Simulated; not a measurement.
# Ni10Y2, PBE: a self-consistent calculation at fixed positions

Program: an electronic-structure code (development build), plane waves with its own PAW datasets. The cell is a slab in vacuum. It was generated, and needn't be a real material.

## Input

Lengths are in Å, energies in eV and positions fractional. Keys for the starting density, mixing and convergence are left out.

```yaml
crystal:
  lattice:
    - [3.922739, 0.0, 0.0]
    - [0.10824, -4.81301, 0.0]
    - [0.0, 0.0, 21.158149]
  atoms:
    - { symbol: Ni, position: [0.479055, 0.664751, 0.065845] }
    - { symbol: Ni, position: [0.531324, 0.107556, 0.26823] }
    - { symbol: Ni, position: [0.545524, 0.207697, 0.064561] }
    - { symbol: Ni, position: [0.529909, 0.631334, 0.275991] }
    - { symbol: Ni, position: [0.443244, 0.907207, 0.169175] }
    - { symbol: Ni, position: [0.555635, 0.373946, 0.375869] }
    - { symbol: Ni, position: [0.998173, 0.409026, 0.027796] }
    - { symbol: Ni, position: [0.014302, 0.893285, 0.230457] }
    - { symbol: Ni, position: [0.009824, 0.90623, 0.094185] }
    - { symbol: Ni, position: [0.058839, 0.347408, 0.301288] }
    - { symbol: "Y", position: [0.033877, 0.379509, 0.167158] }
    - { symbol: "Y", position: [0.032562, 0.842006, 0.369228] }
kpoints:
  mp_grid: { grid: [5, 4, 1], shift: [0.5, 0.0, 0.0] }
magnetization:
  spin_polarized: false
scf:
  occupations: { method: fermi_dirac }
  lower_state_search: "off"
hamiltonian:
  pseudopotentials: { kind: paw }
  xc: pbe
basis:
  ecutwfc: 420
```

## Result

- Free energy: -66092.6838 eV per cell, -5507.7237 eV per atom (its zero depends on the PAW datasets)
- Energy extrapolated to zero smearing: -66092.3531 eV per cell
- Valence electrons: 202
- k-points at the start of the run: 11
- Spin: not polarised

Electrons near each atom are the smooth valence density's integral over a sphere (radii in Å: Ni 1.38, Y 1.40). The spheres may overlap, only waves up to 11 Å⁻¹ are summed, and the values aren't ionic charges.

| Atom | Electrons |
|---|---|
| Ni 1 | 17.82 |
| Ni 2 | 18.02 |
| Ni 3 | 17.83 |
| Ni 4 | 17.84 |
| Ni 5 | 17.99 |
| Ni 6 | 17.45 |
| Ni 7 | 17.51 |
| Ni 8 | 18.08 |
| Ni 9 | 17.76 |
| Ni 10 | 17.89 |
| Y 11 | 8.96 |
| Y 12 | 8.82 |

Long-wave Fourier components of the smooth valence density, as its integral over the cell times exp(-iG·r), in electrons:

| h k l | d, Å | Re | Im |
|---|---|---|---|
| 0 0 1 | 21.158 | 50.9 | -143 |
| 0 0 2 | 10.579 | -32.7 | -28.0 |
| 0 0 3 | 7.053 | 37.1 | -17.7 |
| 0 0 4 | 5.290 | 9.21 | -58.7 |
| 0 1 0 | 4.813 | 1.49 | -4.34 |
| 0 1 1 | 4.693 | 9.61 | -3.47 |
| 0 1 -1 | 4.693 | 6.12 | 17.9 |
| 0 1 2 | 4.381 | -0.55 | -36.2 |
| 0 1 -2 | 4.381 | -41.8 | 18.0 |
| 0 0 5 | 4.232 | -18.1 | -42.0 |
| 0 1 3 | 3.975 | -43.8 | -15.9 |
| 0 1 -3 | 3.975 | -34.6 | -39.8 |
| 1 0 0 | 3.922 | -14.9 | -2.45 |
| 1 0 1 | 3.856 | 0.29 | 9.68 |

This state isn't known to be the ground state.
